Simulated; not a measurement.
# RbYbS2, r2SCAN: a self-consistent calculation at fixed positions

Program: an electronic-structure code (development build), plane waves with its own PAW datasets. The cell is a known structure type with other elements put in, then strained and with its atoms displaced. It was generated, and needn't be a real material.

## Input

Lengths are in Å, energies in eV and positions fractional. Keys for the starting density, mixing and convergence are left out.

```yaml
crystal:
  lattice:
    - [1.942328, 3.371249, -0.004741]
    - [-1.952359, 3.37704, -0.006316]
    - [0.006448, -2.262015, 7.695496]
  atoms:
    - { symbol: Rb, position: [0.031521, 0.989156, 0.9926] }
    - { symbol: Yb, position: [0.41395, 0.547264, 0.464546] }
    - { symbol: S, position: [0.208102, 0.242052, 0.681023] }
    - { symbol: S, position: [0.764847, 0.782889, 0.276694] }
kpoints:
  mp_grid: { grid: [5, 5, 3], shift: [0.5, 0.0, 0.0] }
magnetization:
  spin_polarized: false
scf:
  occupations: { method: gaussian, width: 0.0104 }
  lower_state_search: standard
hamiltonian:
  pseudopotentials: { kind: paw }
  xc: r2scan
basis:
  ecutwfc: 500
```

## Result

- Free energy: -18902.3661 eV per cell, -4725.5915 eV per atom (its zero depends on the PAW datasets)
- Energy extrapolated to zero smearing: -18902.3658 eV per cell
- Valence electrons: 45
- k-points at the start of the run: 38
- Spin: not polarised

Electrons near each atom are the smooth valence density's integral over a sphere (radii in Å: Rb 1.40, Yb 1.40, S 1.32). The spheres may overlap, only waves up to 11 Å⁻¹ are summed, and the values aren't ionic charges.

| Atom | Electrons |
|---|---|
| Rb 1 | 7.51 |
| Yb 2 | 22.04 |
| S 3 | 5.33 |
| S 4 | 5.49 |

Long-wave Fourier components of the smooth valence density, as the integral over the cell of the density times exp(-iG·r), in electrons:

| h k l | d, Å | Re | Im |
|---|---|---|---|
| 0 0 1 | 7.692 | -17.2 | -4.96 |
| 0 0 2 | 3.846 | 16.0 | 6.85 |
| 0 1 0 | 3.341 | -11.0 | 5.39 |
| 1 1 -1 | 3.340 | -12.7 | -1.24 |
| 1 0 0 | 3.333 | -9.04 | -9.74 |
| 0 1 -1 | 3.244 | 13.5 | -7.15 |
| 1 1 0 | 3.236 | 15.3 | 3.51 |
| 1 0 -1 | 3.235 | 14.6 | 4.54 |
| 1 1 -2 | 2.917 | 24.5 | -5.38 |
| 0 1 1 | 2.912 | 24.7 | -0.48 |
| 1 0 1 | 2.908 | 20.0 | 11.4 |
| 0 1 -2 | 2.729 | -5.78 | 9.65 |
| 1 0 -2 | 2.722 | -10.1 | -2.90 |
| 1 1 1 | 2.720 | -7.61 | -6.87 |

This state isn't known to be the ground state.
